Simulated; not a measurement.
# Er2Ge2Ti2, PBE +U: a self-consistent calculation at fixed positions

Program: an electronic-structure code (development build), plane waves with its own PAW datasets. The cell is strained, with displaced atoms. It was generated, and needn't be a real material.

## Input

Lengths are in Å, energies in eV and positions fractional. Keys for the starting density, mixing and convergence are left out.

```yaml
crystal:
  lattice:
    - [3.982958, -0.081503, -0.028638]
    - [-0.081503, 4.084271, 0.032914]
    - [-0.053841, 0.06188, 7.435376]
  atoms:
    - { symbol: Er, position: [0.15755, 0.243614, 0.666267], spin: 3.0 }
    - { symbol: Er, position: [0.781423, 0.75145, 0.388041], spin: 3.0 }
    - { symbol: Ge, position: [0.305798, 0.299369, 0.288079] }
    - { symbol: Ge, position: [0.818344, 0.835637, 0.814845] }
    - { symbol: Ti, position: [0.724125, 0.292333, 0.956345], spin: 1.0 }
    - { symbol: Ti, position: [0.279823, 0.77569, 0.006286], spin: 1.0 }
kpoints:
  mp_grid: { grid: [5, 5, 3], shift: [0.0, 0.5, 0.0] }
magnetization:
  spin_polarized: true
scf:
  occupations: { method: methfessel_paxton, width: 0.151 }
hamiltonian:
  pseudopotentials: { kind: paw }
  xc: pbe
  hubbard:
    projectors: all-electron-ortho-atomic
    sites: [{ species: Er, l: f, u_eff: 7.34 }]
basis:
  ecutwfc: 420
```

## Result

- Free energy: -37762.2601 eV per cell, -6293.7100 eV per atom (its zero depends on the PAW datasets)
- Energy extrapolated to zero smearing: -37762.2607 eV per cell
- Valence electrons: 96
- k-points at the start of the run: 38
- Spin: collinear
- Total spin moment of the cell: about 6.5 μB

Electrons near each atom are the smooth valence density's integral over a sphere (radii in Å: Er 1.40, Ge 1.40, Ti 1.40). The spheres may overlap, only waves up to 11 Å⁻¹ are summed, and the values aren't ionic charges. The spin moments are the program's own, from other spheres that don't overlap.

| Atom | Electrons | Spin moment, μB |
|---|---|---|
| Er 1 | 20.11 | 3.06 |
| Er 2 | 19.86 | 3.09 |
| Ge 3 | 13.05 | -0.02 |
| Ge 4 | 13.81 | -0.01 |
| Ti 5 | 11.24 | -0.01 |
| Ti 6 | 11.03 | -0.10 |

Long-wave Fourier components of the smooth valence density, as its integral over the cell times exp(-iG·r), in electrons:

| h k l | d, Å | Re | Im |
|---|---|---|---|
| 0 0 1 | 7.434 | -2.00 | 6.26 |
| 0 1 0 | 4.081 | 2.28 | -0.97 |
| 1 0 0 | 3.980 | 10.3 | 2.09 |
| 0 0 2 | 3.717 | -6.85 | 18.8 |
| 0 1 1 | 3.602 | 10.2 | 10.5 |
| 0 1 -1 | 3.554 | -6.58 | -5.64 |
| 1 0 -1 | 3.530 | -7.37 | -12.1 |
| 1 0 1 | 3.489 | -6.45 | 13.5 |
| 1 -1 0 | 2.909 | 31.3 | 2.54 |
| 1 1 0 | 2.794 | -23.7 | 5.23 |
| 0 1 2 | 2.770 | -24.3 | 13.1 |
| 1 0 -2 | 2.736 | 23.5 | 11.6 |
| 1 -1 -1 | 2.729 | -18.8 | -3.13 |
| 0 1 -2 | 2.727 | 21.1 | 11.4 |

This state isn't known to be the ground state. An open f shell has many self-consistent states, and a run often ends in a higher one.
